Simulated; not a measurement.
# Sb2O6Al2FeSnTi, r2SCAN: a self-consistent calculation at fixed positions

Program: an electronic-structure code (development build), plane waves with its own PAW datasets. The cell is a stack of two films. It was generated, and needn't be a real material.

## Input

Lengths are in Å, energies in eV and positions fractional. Keys for the starting density, mixing and convergence are left out.

```yaml
crystal:
  lattice:
    - [4.752656, 0.002952, -0.007255]
    - [-2.378905, -4.143889, -0.015179]
    - [-0.012544, 0.037239, 8.207716]
  atoms:
    - { symbol: Sb, position: [0.925668, 0.552368, 0.421571] }
    - { symbol: Sb, position: [0.264011, 0.201066, 0.105244] }
    - { symbol: O, position: [0.217469, 0.618954, 0.077404] }
    - { symbol: O, position: [0.675636, 0.586889, 0.105839] }
    - { symbol: O, position: [0.363033, 0.430883, 0.376896] }
    - { symbol: O, position: [0.346215, 0.925477, 0.356541] }
    - { symbol: O, position: [0.872794, 0.936514, 0.397575] }
    - { symbol: O, position: [0.756767, 0.13629, 0.06219] }
    - { symbol: Al, position: [0.253531, 0.157304, 0.531725] }
    - { symbol: Al, position: [0.582248, 0.816845, 0.241398] }
    - { symbol: Fe, position: [0.236221, 0.429111, 0.709581] }
    - { symbol: Sn, position: [0.558724, 0.088528, 0.900248] }
    - { symbol: Ti, position: [0.889531, 0.719073, 0.813174] }
kpoints:
  mp_grid: { grid: [5, 4, 3], shift: [0.5, 0.5, 0.5] }
magnetization:
  spin_polarized: false
scf:
  occupations: { method: fermi_dirac }
  lower_state_search: "off"
hamiltonian:
  pseudopotentials: { kind: paw }
  xc: r2scan
basis:
  ecutwfc: 500
```

## Result

- Free energy: -30506.2408 eV per cell, -2346.6339 eV per atom (its zero depends on the PAW datasets)
- Energy extrapolated to zero smearing: -30506.1309 eV per cell
- Valence electrons: 114
- k-points at the start of the run: 30
- Spin: not polarised

Electrons near each atom are the smooth valence density's integral over a sphere (radii in Å: Sb 1.40, O 0.95, Al 1.40, Fe 1.40, Sn 1.40, Ti 1.40). The spheres may overlap, only waves up to 11 Å⁻¹ are summed, and the values aren't ionic charges.

| Atom | Electrons |
|---|---|
| Sb 1 | 13.37 |
| Sb 2 | 13.49 |
| O 3 | 5.71 |
| O 4 | 5.89 |
| O 5 | 5.86 |
| O 6 | 5.93 |
| O 7 | 5.94 |
| O 8 | 6.18 |
| Al 9 | 3.89 |
| Al 10 | 4.73 |
| Fe 11 | 15.65 |
| Sn 12 | 13.81 |
| Ti 13 | 10.64 |

Long-wave Fourier components of the smooth valence density, as its integral over the cell times exp(-iG·r), in electrons:

| h k l | d, Å | Re | Im |
|---|---|---|---|
| 0 0 1 | 8.207 | 9.93 | -4.95 |
| 0 1 0 | 4.142 | -11.1 | -4.69 |
| 1 -1 0 | 4.125 | 3.82 | -3.16 |
| 1 0 0 | 4.120 | 2.43 | -10.2 |
| 0 0 2 | 4.104 | 2.06 | 9.55 |
| 0 1 -1 | 3.712 | 11.8 | -3.64 |
| 1 0 -1 | 3.693 | -13.7 | 0.96 |
| 1 -1 1 | 3.688 | -8.88 | -2.93 |
| 0 1 1 | 3.685 | 13.1 | -14.4 |
| 1 -1 -1 | 3.683 | 4.62 | 0.17 |
| 1 0 1 | 3.672 | -12.4 | 5.04 |
| 0 1 -2 | 2.929 | 20.6 | -12.5 |
| 1 0 -2 | 2.918 | 14.8 | 8.27 |
| 1 -1 2 | 2.912 | 2.69 | -19.9 |

This state isn't known to be the ground state.
